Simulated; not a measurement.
# ThSi2Mn2, LDA: a self-consistent calculation at fixed positions

Program: an electronic-structure code (development build), plane waves with its own PAW datasets. The cell matches entry 2310520 of the Crystallography Open Database, at 0.983 times its volume per atom.

## Input

Lengths are in Å, energies in eV and positions fractional. Keys for the starting density, mixing and convergence are left out.

```yaml
crystal:
  lattice:
    - [0.0, 3.997687, 0.0]
    - [3.997687, 0.0, 0.0]
    - [1.998844, 1.998844, -5.216082]
  atoms:
    - { symbol: Th, position: [0.0, 0.0, 0.0] }
    - { symbol: Si, position: [0.386, 0.386, 0.228] }
    - { symbol: Si, position: [0.614, 0.614, 0.772] }
    - { symbol: Mn, position: [0.75, 0.25, 0.5], spin: 4.5, spin_axis: [1.0, 0.0, 0.0] }
    - { symbol: Mn, position: [0.25, 0.75, 0.5], spin: 4.5, spin_axis: [-0.5, 0.86602, 0.0] }
kpoints:
  mp_grid: { grid: [5, 5, 4], shift: [0.0, 0.0, 0.5] }
magnetization:
  noncollinear: true
  spin_orbit: false
scf:
  occupations: { method: fermi_dirac }
hamiltonian:
  pseudopotentials: { kind: paw }
  xc: lda
basis:
  ecutwfc: 420
```

## Result

- Free energy: -21774.8610 eV per cell, -4354.9722 eV per atom (its zero depends on the PAW datasets)
- Energy extrapolated to zero smearing: -21774.8066 eV per cell
- Valence electrons: 50
- k-points at the start of the run: 30
- Spin: spinor wavefunctions
- Total spin moment of the cell: about (1.9, 3.3, 0.0) μB

Electrons near each atom are the smooth valence density's integral over a sphere (radii in Å: Th 1.40, Si 1.40, Mn 1.40). The spheres may overlap, only waves up to 11 Å⁻¹ are summed, and the values aren't ionic charges. The spin moments are the program's own, under a smooth weight round each atom that overlaps its neighbours', so an atom can show some of a neighbour's spin and they needn't add up to the total.

| Atom | Electrons | Spin moment (x, y, z), μB |
|---|---|---|
| Th 1 | 8.60 | -0.01, -0.01, 0.00 |
| Si 2 | 3.78 | 0.00, 0.00, 0.00 |
| Si 3 | 3.78 | 0.00, 0.00, 0.00 |
| Mn 4 | 14.68 | 1.01, 1.50, 0.00 |
| Mn 5 | 14.68 | 0.80, 1.63, 0.00 |

Long-wave Fourier components of the smooth valence density, as its integral over the cell times exp(-iG·r), in electrons:

| h k l | d, Å | Re | Im |
|---|---|---|---|
| 0 0 1 | 5.216 | -17.6 | 0.00 |
| 0 1 0 | 3.733 | 2.87 | 0.00 |
| 0 1 1 | 3.733 | 2.87 | 0.00 |
| 1 0 0 | 3.733 | 2.87 | 0.00 |
| 1 0 1 | 3.733 | 2.87 | 0.00 |
| 1 1 1 | 2.827 | -14.9 | 0.00 |
| 1 -1 0 | 2.827 | -14.9 | 0.00 |
| 0 1 2 | 2.624 | 3.53 | 0.00 |
| 0 1 -1 | 2.624 | 3.53 | 0.00 |
| 1 0 2 | 2.624 | 3.53 | 0.00 |
| 1 0 -1 | 2.624 | 3.53 | 0.00 |
| 0 0 2 | 2.608 | 20.2 | 0.00 |
| 1 1 0 | 2.485 | 20.7 | 0.00 |
| 1 1 2 | 2.485 | 20.7 | 0.00 |

This state isn't known to be the ground state.
